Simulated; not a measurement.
# Na4Ag2As2, PBE: a self-consistent calculation at fixed positions

Program: an electronic-structure code (development build), plane waves with its own PAW datasets. The cell is strained, with displaced atoms. It was generated, and needn't be a real material.

## Input

Lengths are in Å, energies in eV and positions fractional. Keys for the starting density, mixing and convergence are left out.

```yaml
crystal:
  lattice:
    - [4.571532, 3.811431, 0.005829]
    - [4.485248, -3.708382, 0.101868]
    - [-0.06849, 0.072943, -5.664333]
  atoms:
    - { symbol: Na, position: [0.653949, 0.956584, 0.754639] }
    - { symbol: Na, position: [0.332348, 0.039257, 0.229395] }
    - { symbol: Na, position: [0.933199, 0.670036, 0.293618] }
    - { symbol: Na, position: [0.050476, 0.333778, 0.828882] }
    - { symbol: Ag, position: [0.528316, 0.499259, 0.98418] }
    - { symbol: Ag, position: [0.439461, 0.470601, 0.486788] }
    - { symbol: As, position: [0.221092, 0.785668, 0.727127] }
    - { symbol: As, position: [0.811168, 0.233332, 0.247521] }
kpoints:
  mp_grid: { grid: [3, 3, 3], shift: [0.5, 0.0, 0.5] }
magnetization:
  spin_polarized: false
scf:
  occupations: { method: fermi_dirac }
  lower_state_search: "off"
hamiltonian:
  pseudopotentials: { kind: paw }
  xc: pbe
basis:
  ecutwfc: 420
```

## Result

- Free energy: -30841.5780 eV per cell, -3855.1973 eV per atom (its zero depends on the PAW datasets)
- Energy extrapolated to zero smearing: -30841.5769 eV per cell
- Valence electrons: 104
- k-points at the start of the run: 14
- Spin: not polarised

Electrons near each atom are the smooth valence density's integral over a sphere (radii in Å: Na 1.40, Ag 1.40, As 1.40). The spheres may overlap, only waves up to 11 Å⁻¹ are summed, and the values aren't ionic charges.

| Atom | Electrons |
|---|---|
| Na 1 | 8.24 |
| Na 2 | 8.24 |
| Na 3 | 8.28 |
| Na 4 | 8.27 |
| Ag 5 | 18.07 |
| Ag 6 | 18.12 |
| As 7 | 14.05 |
| As 8 | 13.99 |

Long-wave Fourier components of the smooth valence density, as the integral over the cell of the density times exp(-iG·r), in electrons:

| h k l | d, Å | Re | Im |
|---|---|---|---|
| 1 0 0 | 5.850 | -18.4 | -3.63 |
| 0 1 0 | 5.718 | -21.4 | -3.14 |
| 0 0 1 | 5.662 | 1.18 | -0.47 |
| 1 1 0 | 4.527 | 30.4 | 0.65 |
| 0 1 -1 | 4.096 | 15.4 | -5.41 |
| 1 0 1 | 4.078 | 14.4 | 4.01 |
| 1 0 -1 | 4.059 | -14.6 | 11.1 |
| 0 1 1 | 3.954 | -15.6 | -2.79 |
| 1 -1 0 | 3.758 | 1.21 | 0.80 |
| 1 1 -1 | 3.578 | 1.87 | -14.7 |
| 1 1 1 | 3.494 | -4.27 | -12.8 |
| 1 -1 1 | 3.169 | -15.3 | -1.06 |
| 1 -1 -1 | 3.094 | 16.1 | 1.30 |
| 2 0 0 | 2.925 | 8.30 | 8.13 |

This state isn't known to be the ground state.
